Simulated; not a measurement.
# Sb4LiFe6, BLYP: a self-consistent calculation at fixed positions

Program: an electronic-structure code (development build), plane waves with its own PAW datasets. The cell is a known structure type with other elements put in, at an estimated volume. It was generated, and needn't be a real material.

## Input

Lengths are in Å, energies in eV and positions fractional. Keys for the starting density, mixing and convergence are left out.

```yaml
crystal:
  lattice:
    - [5.52987, 0.0, 0.0]
    - [-2.764935, 4.78901, 0.0]
    - [0.0, -3.19267, 7.183164]
  atoms:
    - { symbol: Sb, position: [0.333, 0.666, 0.999] }
    - { symbol: Sb, position: [0.667, 0.334, 0.001] }
    - { symbol: Li, position: [0.0, 0.0, 0.0] }
    - { symbol: Fe, position: [0.603, 0.706, 0.309] }
    - { symbol: Fe, position: [0.603, 0.206, 0.309] }
    - { symbol: Fe, position: [0.103, 0.706, 0.309] }
    - { symbol: Fe, position: [0.397, 0.294, 0.691] }
    - { symbol: Fe, position: [0.897, 0.294, 0.691] }
    - { symbol: Fe, position: [0.397, 0.794, 0.691] }
    - { symbol: Sb, position: [0.126, 0.252, 0.378] }
    - { symbol: Sb, position: [0.874, 0.748, 0.622] }
kpoints:
  mp_grid: { grid: [4, 4, 3], shift: [0.0, 0.5, 0.0] }
magnetization:
  spin_polarized: false
scf:
  occupations: { method: fermi_dirac, width: 0.0179 }
  lower_state_search: "off"
hamiltonian:
  pseudopotentials: { kind: paw }
  xc: blyp
basis:
  ecutwfc: 420
```

## Result

- Free energy: -53133.9493 eV per cell, -4830.3590 eV per atom (its zero depends on the PAW datasets)
- Energy extrapolated to zero smearing: -53133.9230 eV per cell
- Valence electrons: 159
- k-points at the start of the run: 16
- Spin: not polarised

Electrons near each atom are the smooth valence density's integral over a sphere (radii in Å: Sb 1.40, Li 1.40, Fe 1.40). The spheres may overlap, only waves up to 11 Å⁻¹ are summed, and the values aren't ionic charges.

| Atom | Electrons |
|---|---|
| Sb 1 | 13.22 |
| Sb 2 | 13.22 |
| Li 3 | 2.59 |
| Fe 4 | 15.56 |
| Fe 5 | 15.56 |
| Fe 6 | 15.56 |
| Fe 7 | 15.56 |
| Fe 8 | 15.56 |
| Fe 9 | 15.56 |
| Sb 10 | 13.22 |
| Sb 11 | 13.22 |

Long-wave Fourier components of the smooth valence density, as its integral over the cell times exp(-iG·r), in electrons:

| h k l | d, Å | Re | Im |
|---|---|---|---|
| 0 0 1 | 7.183 | -22.5 | 0.00 |
| 1 0 0 | 4.675 | -15.0 | 0.00 |
| 1 -1 0 | 4.675 | -15.0 | 0.00 |
| 0 1 -1 | 4.675 | -15.0 | 0.00 |
| 1 0 -1 | 4.376 | -16.9 | 0.00 |
| 1 -1 1 | 4.376 | -16.9 | 0.00 |
| 0 1 0 | 4.376 | -16.9 | 0.00 |
| 0 0 2 | 3.592 | -32.8 | 0.00 |
| 0 1 -2 | 3.579 | -6.84 | 0.00 |
| 1 0 1 | 3.579 | -6.84 | 0.00 |
| 1 -1 -1 | 3.579 | -6.84 | 0.00 |
| 0 1 1 | 3.204 | 3.19 | 0.00 |
| 1 0 -2 | 3.204 | 3.19 | 0.00 |
| 1 -1 2 | 3.204 | 3.19 | 0.00 |

This state isn't known to be the ground state.
